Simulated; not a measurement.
# Fe4B4Tm2, PBE: a self-consistent calculation at fixed positions

Program: an electronic-structure code (development build), plane waves with its own PAW datasets. The cell is a crystal's, with a point defect. It was generated, and needn't be a real material.

## Input

Lengths are in Å, energies in eV and positions fractional. Keys for the starting density, mixing and convergence are left out.

```yaml
crystal:
  lattice:
    - [0.024757, 6.992535, -0.006305]
    - [3.507429, 0.012378, 0.000445]
    - [1.759311, 1.758522, -4.626748]
  atoms:
    - { symbol: Fe, position: [0.398591, 0.272882, 0.461369] }
    - { symbol: B, position: [0.855196, 0.272647, 0.565907] }
    - { symbol: Fe, position: [0.139596, 0.754969, 0.542667] }
    - { symbol: Fe, position: [0.654682, 0.787833, 0.49808] }
    - { symbol: B, position: [0.120823, 0.364498, 0.342273] }
    - { symbol: B, position: [0.669851, 0.35465, 0.299154] }
    - { symbol: B, position: [0.286596, 0.685861, 0.734624] }
    - { symbol: Fe, position: [0.829281, 0.6097, 0.758265] }
    - { symbol: Tm, position: [0.001339, 0.940217, 0.004063] }
    - { symbol: Tm, position: [0.555063, 0.976342, 0.977856] }
kpoints:
  mp_grid: { grid: [3, 6, 4], shift: [0.0, 0.5, 0.5] }
magnetization:
  spin_polarized: false
scf:
  occupations: { method: fermi_dirac }
  lower_state_search: "off"
hamiltonian:
  pseudopotentials: { kind: paw }
  xc: pbe
basis:
  ecutwfc: 420
```

## Result

- Free energy: -44365.1904 eV per cell, -4436.5190 eV per atom (its zero depends on the PAW datasets)
- Energy extrapolated to zero smearing: -44364.8072 eV per cell
- Valence electrons: 122
- k-points at the start of the run: 36
- Spin: not polarised

Electrons near each atom are the smooth valence density's integral over a sphere (radii in Å: Fe 1.40, B 1.15, Tm 1.40). The spheres may overlap, only waves up to 11 Å⁻¹ are summed, and the values aren't ionic charges.

| Atom | Electrons |
|---|---|
| Fe 1 | 16.56 |
| B 2 | 3.36 |
| Fe 3 | 17.18 |
| Fe 4 | 16.68 |
| B 5 | 2.96 |
| B 6 | 3.37 |
| B 7 | 3.50 |
| Fe 8 | 17.23 |
| Tm 9 | 21.26 |
| Tm 10 | 21.29 |

Long-wave Fourier components of the smooth valence density, as its integral over the cell times exp(-iG·r), in electrons:

| h k l | d, Å | Re | Im |
|---|---|---|---|
| 1 0 0 | 6.537 | -0.88 | 11.9 |
| 1 0 1 | 4.629 | -0.04 | 21.0 |
| 0 0 1 | 4.625 | -5.62 | 15.2 |
| 0 1 0 | 3.280 | 21.1 | 25.5 |
| 0 1 1 | 3.279 | 13.9 | -6.32 |
| 2 0 1 | 3.272 | 25.8 | -6.45 |
| 2 0 0 | 3.268 | 17.0 | -13.0 |
| 1 0 -1 | 3.268 | 18.0 | 3.67 |
| 1 1 1 | 3.100 | 10.0 | -10.8 |
| 1 -1 0 | 3.083 | 7.19 | -15.5 |
| 1 1 0 | 2.800 | -15.6 | 15.9 |
| 1 -1 -1 | 2.787 | -13.5 | 11.8 |
| 2 1 1 | 2.485 | 10.7 | 10.7 |
| 1 0 2 | 2.474 | -13.3 | -18.2 |

This state isn't known to be the ground state.
